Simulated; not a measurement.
# Pt2Mn2Rb2, revPBE with spin-orbit coupling: a self-consistent calculation at fixed positions

Program: an electronic-structure code (development build), plane waves with its own PAW datasets. The cell is a known structure type with other elements put in, at an estimated volume. It was generated, and needn't be a real material.

## Input

Lengths are in Å, energies in eV and positions fractional. Keys for the starting density, mixing and convergence are left out.

```yaml
crystal:
  lattice:
    - [4.350372, 0.0, 0.0]
    - [0.0, 4.350372, 0.0]
    - [0.0, 0.0, 7.973046]
  atoms:
    - { symbol: Pt, position: [0.0, 0.5, 0.1884] }
    - { symbol: Pt, position: [0.5, 0.0, 0.8116] }
    - { symbol: Mn, position: [0.0, 0.0, 0.0] }
    - { symbol: Mn, position: [0.5, 0.5, 0.0] }
    - { symbol: Rb, position: [0.0, 0.5, 0.6434] }
    - { symbol: Rb, position: [0.5, 0.0, 0.3566] }
kpoints:
  mp_grid: { grid: [4, 4, 3], shift: [0.0, 0.0, 0.0] }
magnetization:
  noncollinear: true
  spin_orbit: true
scf:
  occupations: { method: fermi_dirac }
hamiltonian:
  pseudopotentials: { kind: paw_fr }
  xc: revpbe
basis:
  ecutwfc: 420
```

## Result

- Free energy: -39480.4338 eV per cell, -6580.0723 eV per atom (its zero depends on the PAW datasets)
- Energy extrapolated to zero smearing: -39480.1836 eV per cell
- Valence electrons: 84
- k-points at the start of the run: 12
- Spin: spinor wavefunctions, with every site's spin moment under 0.01 μB

Electrons near each atom are the smooth valence density's integral over a sphere (radii in Å: Pt 1.40, Mn 1.40, Rb 1.40). The spheres may overlap, only waves up to 11 Å⁻¹ are summed, and the values aren't ionic charges.

| Atom | Electrons |
|---|---|
| Pt 1 | 16.89 |
| Pt 2 | 16.89 |
| Mn 3 | 14.19 |
| Mn 4 | 14.19 |
| Rb 5 | 7.51 |
| Rb 6 | 7.51 |

Long-wave Fourier components of the smooth valence density, as its integral over the cell times exp(-iG·r), in electrons:

| h k l | d, Å | Re | Im |
|---|---|---|---|
| 0 0 1 | 7.973 | 31.2 | 0.00 |
| 0 0 2 | 3.986 | 1.99 | 0.00 |
| 0 1 1 | 3.819 | 0.00 | 15.8 |
| 0 1 -1 | 3.819 | 0.00 | -15.8 |
| 1 0 1 | 3.819 | 0.00 | -15.8 |
| 1 0 -1 | 3.819 | 0.00 | 15.8 |
| 1 1 0 | 3.076 | -9.83 | 0.00 |
| 1 -1 0 | 3.076 | -9.83 | 0.00 |
| 0 1 2 | 2.939 | 0.00 | 22.7 |
| 0 1 -2 | 2.939 | 0.00 | -22.7 |
| 1 0 2 | 2.939 | 0.00 | -22.7 |
| 1 0 -2 | 2.939 | 0.00 | 22.7 |
| 1 1 1 | 2.870 | 17.2 | 0.00 |
| 1 1 -1 | 2.870 | 17.2 | 0.00 |

A later search on this cell and these settings reached a state 611 meV per atom lower, so the state above isn't the ground state.
